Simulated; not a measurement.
# HfAl8Fe4, PBE: a self-consistent calculation at fixed positions

Program: an electronic-structure code (development build), plane waves with its own PAW datasets. The cell is a known structure type with other elements put in, then strained and with its atoms displaced. It was generated, and needn't be a real material.

## Input

Lengths are in Å, energies in eV and positions fractional. Keys for the starting density, mixing and convergence are left out.

```yaml
crystal:
  lattice:
    - [0.032487, -0.08634, 4.939005]
    - [4.272001, -4.127602, 2.57228]
    - [4.454941, 4.34303, -2.516082]
  atoms:
    - { symbol: Hf, position: [0.95541, 0.019332, 0.989138] }
    - { symbol: Al, position: [0.501311, 0.764312, 0.767042] }
    - { symbol: Al, position: [0.31712, 0.207108, 0.80716] }
    - { symbol: Al, position: [0.545215, 0.194888, 0.213684] }
    - { symbol: Al, position: [0.727076, 0.762335, 0.225043] }
    - { symbol: Al, position: [0.979699, 0.364455, 0.327613] }
    - { symbol: Al, position: [0.345499, 0.649948, 0.35823] }
    - { symbol: Al, position: [0.017081, 0.624777, 0.666324] }
    - { symbol: Al, position: [0.712609, 0.305174, 0.681342] }
    - { symbol: Fe, position: [0.468961, 0.000721, 0.499973] }
    - { symbol: Fe, position: [0.48633, 0.501991, 0.011783] }
    - { symbol: Fe, position: [0.962744, 0.012953, 0.494857] }
    - { symbol: Fe, position: [0.985979, 0.496206, 0.983193] }
kpoints:
  mp_grid: { grid: [4, 3, 3], shift: [0.0, 0.0, 0.0] }
magnetization:
  spin_polarized: false
scf:
  occupations: { method: fermi_dirac }
  lower_state_search: "off"
hamiltonian:
  pseudopotentials: { kind: paw }
  xc: pbe
basis:
  ecutwfc: 420
```

## Result

- Free energy: -37945.7662 eV per cell, -2918.9051 eV per atom (its zero depends on the PAW datasets)
- Energy extrapolated to zero smearing: -37945.5343 eV per cell
- Valence electrons: 114
- k-points at the start of the run: 19
- Spin: not polarised

Electrons near each atom are the smooth valence density's integral over a sphere (radii in Å: Hf 1.40, Al 1.40, Fe 1.40). The spheres may overlap, only waves up to 11 Å⁻¹ are summed, and the values aren't ionic charges.

| Atom | Electrons |
|---|---|
| Hf 1 | 23.98 |
| Al 2 | 2.60 |
| Al 3 | 2.68 |
| Al 4 | 2.75 |
| Al 5 | 2.56 |
| Al 6 | 2.48 |
| Al 7 | 2.30 |
| Al 8 | 2.41 |
| Al 9 | 2.58 |
| Fe 10 | 16.01 |
| Fe 11 | 16.20 |
| Fe 12 | 16.18 |
| Fe 13 | 16.21 |

Long-wave Fourier components of the smooth valence density, as its integral over the cell times exp(-iG·r), in electrons:

| h k l | d, Å | Re | Im |
|---|---|---|---|
| 0 0 1 | 6.198 | 20.7 | 1.76 |
| 0 1 0 | 5.891 | 19.8 | -4.43 |
| 0 1 1 | 4.359 | -30.9 | -1.51 |
| 1 1 0 | 4.322 | 19.0 | 2.23 |
| 1 1 -1 | 4.320 | 18.5 | 4.90 |
| 1 0 -1 | 4.269 | 18.1 | 2.07 |
| 1 0 0 | 4.187 | 18.0 | 7.12 |
| 0 1 -1 | 4.186 | -31.6 | -2.69 |
| 0 0 2 | 3.099 | 60.6 | 4.16 |
| 1 0 -2 | 3.090 | 17.3 | -2.34 |
| 1 1 1 | 3.078 | 17.2 | 1.68 |
| 1 1 -2 | 3.076 | 17.5 | 3.13 |
| 1 2 0 | 3.048 | 18.0 | 0.25 |
| 1 2 -1 | 3.016 | 16.8 | -0.03 |

This state isn't known to be the ground state.
